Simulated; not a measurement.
# Fe4Y2Si4, PBE: a self-consistent calculation at fixed positions

Program: an electronic-structure code (development build), plane waves with its own PAW datasets. The cell is a known structure type with other elements put in, at an estimated volume. It was generated, and needn't be a real material.

## Input

Lengths are in Å, energies in eV and positions fractional. Keys for the starting density, mixing and convergence are left out.

```yaml
crystal:
  lattice:
    - [4.03451, 0.0, 0.0]
    - [0.0, 4.03451, 0.0]
    - [0.0, 0.0, 9.630509]
  atoms:
    - { symbol: Fe, position: [0.75, 0.25, 0.0] }
    - { symbol: Fe, position: [0.25, 0.75, 0.0] }
    - { symbol: Fe, position: [0.25, 0.25, 0.626] }
    - { symbol: Fe, position: [0.75, 0.75, 0.374] }
    - { symbol: "Y", position: [0.25, 0.25, 0.252] }
    - { symbol: "Y", position: [0.75, 0.75, 0.748] }
    - { symbol: Si, position: [0.75, 0.25, 0.5] }
    - { symbol: Si, position: [0.25, 0.75, 0.5] }
    - { symbol: Si, position: [0.25, 0.25, 0.867] }
    - { symbol: Si, position: [0.75, 0.75, 0.133] }
kpoints:
  mp_grid: { grid: [5, 5, 2], shift: [0.5, 0.5, 0.0] }
magnetization:
  spin_polarized: false
scf:
  occupations: { method: fermi_dirac }
  lower_state_search: "off"
hamiltonian:
  pseudopotentials: { kind: paw }
  xc: pbe
basis:
  ecutwfc: 420
```

## Result

- Free energy: -28167.7834 eV per cell, -2816.7783 eV per atom (its zero depends on the PAW datasets)
- Energy extrapolated to zero smearing: -28167.5727 eV per cell
- Valence electrons: 102
- k-points at the start of the run: 12
- Spin: not polarised

Electrons near each atom are the smooth valence density's integral over a sphere (radii in Å: Fe 1.40, Y 1.40, Si 1.40). The spheres may overlap, only waves up to 11 Å⁻¹ are summed, and the values aren't ionic charges.

| Atom | Electrons |
|---|---|
| Fe 1 | 15.87 |
| Fe 2 | 15.87 |
| Fe 3 | 16.19 |
| Fe 4 | 16.19 |
| Y 5 | 8.88 |
| Y 6 | 8.88 |
| Si 7 | 3.66 |
| Si 8 | 3.66 |
| Si 9 | 3.73 |
| Si 10 | 3.73 |

Long-wave Fourier components of the smooth valence density, as the integral over the cell of the density times exp(-iG·r), in electrons:

| h k l | d, Å | Re | Im |
|---|---|---|---|
| 0 0 1 | 9.630 | 6.61 | 0.00 |
| 0 0 2 | 4.815 | 16.1 | 0.00 |
| 0 1 1 | 3.721 | 7.84 | 0.00 |
| 0 1 -1 | 3.721 | -7.84 | 0.00 |
| 1 0 1 | 3.721 | 7.84 | 0.00 |
| 1 0 -1 | 3.721 | -7.84 | 0.00 |
| 0 0 3 | 3.210 | 36.8 | 0.00 |
| 0 1 2 | 3.092 | -20.8 | 0.00 |
| 0 1 -2 | 3.092 | 20.8 | 0.00 |
| 1 0 2 | 3.092 | -20.8 | 0.00 |
| 1 0 -2 | 3.092 | 20.8 | 0.00 |
| 1 1 0 | 2.853 | -9.90 | 0.00 |
| 1 -1 0 | 2.853 | 9.90 | 0.00 |
| 1 1 1 | 2.735 | 34.3 | 0.00 |

This state isn't known to be the ground state. Spin polarisation was switched off, and a magnetic state may lie much lower.
